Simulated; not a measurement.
# KI, ωPBEh: a self-consistent calculation at fixed positions

Program: an electronic-structure code (development build), plane waves with its own PAW datasets. The cell is a known structure type with other elements put in, at an estimated volume. It was generated, and needn't be a real material.

## Input

Lengths are in Å, energies in eV and positions fractional. Keys for the starting density, mixing and convergence are left out.

```yaml
crystal:
  lattice:
    - [4.433541, 0.0, 0.0]
    - [0.0, 4.433541, 0.0]
    - [0.0, 0.0, 4.433541]
  atoms:
    - { symbol: K, position: [0.0, 0.0, 0.0] }
    - { symbol: I, position: [0.5, 0.5, 0.5] }
kpoints:
  mp_grid: { grid: [3, 3, 3], shift: [0, 0, 0] }
magnetization:
  spin_polarized: false
scf:
  occupations: { method: fermi_dirac }
hamiltonian:
  pseudopotentials: { kind: paw }
  xc: wpbeh
basis:
  ecutwfc: 420
```

## Result

The hybrid ran on the mesh above. Its free energy and density were then corrected to a 4×4×4 mesh, by adding the change that a PBE run showed between the two meshes.

- Free energy: -9056.4066 eV per cell, -4528.2033 eV per atom (its zero depends on the PAW datasets)
- Valence electrons: 26
- k-points at the start of the run: 4
- Spin: not polarised

Electrons near each atom are the smooth valence density's integral over a sphere (radii in Å: K 1.40, I 1.40). The spheres may overlap, only waves up to 11 Å⁻¹ are summed, and the values aren't ionic charges.

| Atom | Electrons |
|---|---|
| K 1 | 7.80 |
| I 2 | 15.12 |

Long-wave Fourier components of the smooth valence density, as its integral over the cell times exp(-iG·r), in electrons:

| h k l | d, Å | Re | Im |
|---|---|---|---|
| 0 0 1 | 4.434 | -6.71 | 0.00 |
| 0 1 0 | 4.434 | -6.71 | 0.00 |
| 1 0 0 | 4.434 | -6.71 | 0.00 |
| 0 1 1 | 3.135 | 15.7 | 0.00 |
| 0 1 -1 | 3.135 | 15.7 | 0.00 |
| 1 0 1 | 3.135 | 15.7 | 0.00 |
| 1 0 -1 | 3.135 | 15.7 | 0.00 |
| 1 1 0 | 3.135 | 15.7 | 0.00 |
| 1 -1 0 | 3.135 | 15.7 | 0.00 |
| 1 1 1 | 2.560 | -4.29 | 0.00 |
| 1 1 -1 | 2.560 | -4.29 | 0.00 |
| 1 -1 1 | 2.560 | -4.29 | 0.00 |
| 1 -1 -1 | 2.560 | -4.29 | 0.00 |
| 0 0 2 | 2.217 | 10.8 | 0.00 |

This state isn't known to be the ground state.
